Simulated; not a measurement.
# Tb2Be2O8, a composed functional: a self-consistent calculation at fixed positions

Program: an electronic-structure code (development build), plane waves with its own PAW datasets. The cell is a known structure type with other elements put in, at an estimated volume. It was generated, and needn't be a real material.

## Input

Lengths are in Å, energies in eV and positions fractional. Keys for the starting density, mixing and convergence are left out.

```yaml
crystal:
  lattice:
    - [-3.277627, 3.277627, 2.866062]
    - [3.277627, -3.277627, 2.866062]
    - [3.277627, 3.277627, -2.866062]
  atoms:
    - { symbol: Tb, position: [0.875, 0.125, 0.75] }
    - { symbol: Tb, position: [0.125, 0.875, 0.25] }
    - { symbol: Be, position: [0.625, 0.375, 0.25] }
    - { symbol: Be, position: [0.375, 0.625, 0.75] }
    - { symbol: O, position: [0.2939, 0.2175, 0.0764] }
    - { symbol: O, position: [0.2175, 0.6411, 0.9236] }
    - { symbol: O, position: [0.6411, 0.2175, 0.4236] }
    - { symbol: O, position: [0.2175, 0.2939, 0.5764] }
    - { symbol: O, position: [0.7061, 0.7825, 0.9236] }
    - { symbol: O, position: [0.7825, 0.7061, 0.4236] }
    - { symbol: O, position: [0.3589, 0.7825, 0.5764] }
    - { symbol: O, position: [0.7825, 0.3589, 0.0764] }
kpoints:
  mp_grid: { grid: [4, 4, 4], shift: [0.0, 0.0, 0.0] }
magnetization:
  spin_polarized: false
scf:
  occupations: { method: fermi_dirac }
  lower_state_search: standard
hamiltonian:
  pseudopotentials: { kind: paw }
  xc: { exchange: r2scan, correlation: pbe }
total_charge: 1
basis:
  ecutwfc: 500
```

## Result

- Free energy: -24642.2800 eV per cell, -2053.5233 eV per atom (its zero depends on the PAW datasets)
- Energy extrapolated to zero smearing: -24642.0436 eV per cell
- Valence electrons: 89
- k-points at the start of the run: 36 (the crystal's symmetry wasn't imposed)
- Spin: not polarised

Electrons near each atom are the smooth valence density's integral over a sphere (radii in Å: Tb 1.40, Be 1.31, O 0.95). The spheres may overlap, only waves up to 11 Å⁻¹ are summed, and the values aren't ionic charges.

| Atom | Electrons |
|---|---|
| Tb 1 | 16.97 |
| Tb 2 | 16.97 |
| Be 3 | 7.57 |
| Be 4 | 7.57 |
| O 5 | 5.64 |
| O 6 | 5.64 |
| O 7 | 5.64 |
| O 8 | 5.64 |
| O 9 | 5.64 |
| O 10 | 5.64 |
| O 11 | 5.64 |
| O 12 | 5.64 |

Long-wave Fourier components of the smooth valence density, as its integral over the cell times exp(-iG·r), in electrons:

| h k l | d, Å | Re | Im |
|---|---|---|---|
| 0 1 0 | 4.315 | 13.5 | 0.00 |
| 0 1 -1 | 4.315 | -13.5 | 0.00 |
| 1 0 0 | 4.315 | 13.5 | 0.00 |
| 1 0 -1 | 4.315 | 13.5 | 0.00 |
| 1 -1 -1 | 3.278 | 33.7 | 0.00 |
| 1 -1 1 | 3.278 | -33.7 | 0.00 |
| 0 1 1 | 2.610 | 4.65 | -0.03 |
| 1 -2 0 | 2.610 | -4.65 | 0.03 |
| 1 -2 1 | 2.610 | -4.65 | -0.03 |
| 2 -1 0 | 2.610 | -4.65 | 0.03 |
| 2 -1 -1 | 2.610 | 4.65 | 0.03 |
| 0 1 -2 | 2.610 | -4.65 | -0.03 |
| 1 0 1 | 2.610 | -4.65 | -0.03 |
| 1 0 -2 | 2.610 | -4.65 | 0.03 |

This state isn't known to be the ground state.
